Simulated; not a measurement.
# KCl, r2SCAN: a self-consistent calculation at fixed positions

Program: an electronic-structure code (development build), plane waves with its own PAW datasets. The cell matches entry 9003114 of the Crystallography Open Database, at 0.970 times its volume per atom.

## Input

Lengths are in Å, energies in eV and positions fractional. Keys for the starting density, mixing and convergence are left out.

```yaml
crystal:
  lattice:
    - [0.0, 3.12383692, 3.12383692]
    - [3.12383692, 0.0, 3.12383692]
    - [3.12383692, 3.12383692, 0.0]
  atoms:
    - { symbol: K, position: [0.0, 0.0, 0.0] }
    - { symbol: Cl, position: [0.5, 0.5, 0.5] }
kpoints:
  mp_grid: { grid: [5, 5, 5], shift: [0.0, 0.0, 0.0] }
magnetization:
  spin_polarized: false
scf:
  occupations: { method: fermi_dirac }
  lower_state_search: "off"
hamiltonian:
  pseudopotentials: { kind: paw }
  xc: r2scan
basis:
  ecutwfc: 500
```

## Result

- Free energy: -2630.4713 eV per cell, -1315.2356 eV per atom (its zero depends on the PAW datasets)
- Energy extrapolated to zero smearing: -2630.4713 eV per cell
- Valence electrons: 16
- k-points at the start of the run: 10
- Spin: not polarised

Electrons near each atom are the smooth valence density's integral over a sphere (radii in Å: K 1.40, Cl 1.28). The spheres may overlap, only waves up to 11 Å⁻¹ are summed, and the values aren't ionic charges.

| Atom | Electrons |
|---|---|
| K 1 | 7.84 |
| Cl 2 | 6.24 |

Long-wave Fourier components of the smooth valence density, as its integral over the cell times exp(-iG·r), in electrons:

| h k l | d, Å | Re | Im |
|---|---|---|---|
| 0 0 1 | 3.607 | 1.37 | 0.00 |
| 0 1 0 | 3.607 | 1.37 | 0.00 |
| 1 0 0 | 3.607 | 1.37 | 0.00 |
| 1 1 1 | 3.607 | 1.37 | 0.00 |
| 0 1 1 | 3.124 | 9.03 | 0.00 |
| 1 0 1 | 3.124 | 9.03 | 0.00 |
| 1 1 0 | 3.124 | 9.03 | 0.00 |
| 1 2 1 | 2.209 | 5.36 | 0.00 |
| 2 1 1 | 2.209 | 5.36 | 0.00 |
| 0 1 -1 | 2.209 | 5.36 | 0.00 |
| 1 0 -1 | 2.209 | 5.36 | 0.00 |
| 1 1 2 | 2.209 | 5.36 | 0.00 |
| 1 -1 0 | 2.209 | 5.36 | 0.00 |
| 0 1 2 | 1.884 | 1.56 | 0.00 |

This state isn't known to be the ground state.
